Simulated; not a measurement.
# Fe2W2O8, r2SCAN: a self-consistent calculation at fixed positions

Program: an electronic-structure code (development build), plane waves with its own PAW datasets. The cell is strained, with displaced atoms. It was generated, and needn't be a real material.

## Input

Lengths are in Å, energies in eV and positions fractional. Keys for the starting density, mixing and convergence are left out.

```yaml
crystal:
  lattice:
    - [4.80949, 0.037902, -0.017724]
    - [0.045698, 5.682288, -0.027399]
    - [-0.018556, -0.023791, 5.078029]
  atoms:
    - { symbol: Fe, position: [0.494858, 0.669329, 0.242395] }
    - { symbol: Fe, position: [0.50175, 0.326014, 0.743114] }
    - { symbol: W, position: [0.001592, 0.179785, 0.247449] }
    - { symbol: W, position: [0.002936, 0.815312, 0.752397] }
    - { symbol: O, position: [0.216192, 0.103383, 0.565055] }
    - { symbol: O, position: [0.785458, 0.107825, 0.929817] }
    - { symbol: O, position: [0.77793, 0.894532, 0.434529] }
    - { symbol: O, position: [0.222932, 0.882881, 0.069764] }
    - { symbol: O, position: [0.264308, 0.380593, 0.106696] }
    - { symbol: O, position: [0.739897, 0.382818, 0.378077] }
    - { symbol: O, position: [0.752762, 0.624958, 0.899935] }
    - { symbol: O, position: [0.253528, 0.622623, 0.611839] }
kpoints:
  mp_grid: { grid: [4, 3, 4], shift: [0.5, 0.5, 0.5] }
magnetization:
  spin_polarized: false
scf:
  occupations: { method: fermi_dirac, width: 0.0162 }
  lower_state_search: "off"
hamiltonian:
  pseudopotentials: { kind: paw }
  xc: r2scan
basis:
  ecutwfc: 500
```

## Result

- Free energy: -34314.4851 eV per cell, -2859.5404 eV per atom (its zero depends on the PAW datasets)
- Energy extrapolated to zero smearing: -34314.4851 eV per cell
- Valence electrons: 108
- k-points at the start of the run: 24
- Spin: not polarised

Electrons near each atom are the smooth valence density's integral over a sphere (radii in Å: Fe 1.40, W 1.40, O 0.95). The spheres may overlap, only waves up to 11 Å⁻¹ are summed, and the values aren't ionic charges.

| Atom | Electrons |
|---|---|
| Fe 1 | 15.51 |
| Fe 2 | 15.32 |
| W 3 | 13.11 |
| W 4 | 13.39 |
| O 5 | 5.75 |
| O 6 | 5.76 |
| O 7 | 5.73 |
| O 8 | 5.77 |
| O 9 | 5.72 |
| O 10 | 5.75 |
| O 11 | 5.76 |
| O 12 | 5.80 |

Long-wave Fourier components of the smooth valence density, as the integral over the cell of the density times exp(-iG·r), in electrons:

| h k l | d, Å | Re | Im |
|---|---|---|---|
| 0 1 0 | 5.682 | -3.02 | 0.53 |
| 0 0 1 | 5.078 | 0.86 | -0.45 |
| 1 0 0 | 4.809 | -3.48 | -0.58 |
| 0 1 -1 | 3.804 | -3.32 | 0.49 |
| 0 1 1 | 3.768 | 2.04 | 1.74 |
| 1 1 0 | 3.700 | 23.2 | 0.75 |
| 1 -1 0 | 3.642 | 21.4 | -0.40 |
| 1 0 -1 | 3.504 | 0.30 | -0.42 |
| 1 0 1 | 3.479 | 0.15 | 0.87 |
| 1 1 -1 | 3.007 | 32.6 | 0.10 |
| 1 1 1 | 2.974 | -30.9 | -1.46 |
| 1 -1 1 | 2.960 | 30.4 | 0.30 |
| 1 -1 -1 | 2.959 | -31.5 | 1.36 |
| 0 2 0 | 2.841 | -16.6 | -0.54 |

This state isn't known to be the ground state. Spin polarisation was switched off, and a magnetic state may lie much lower.
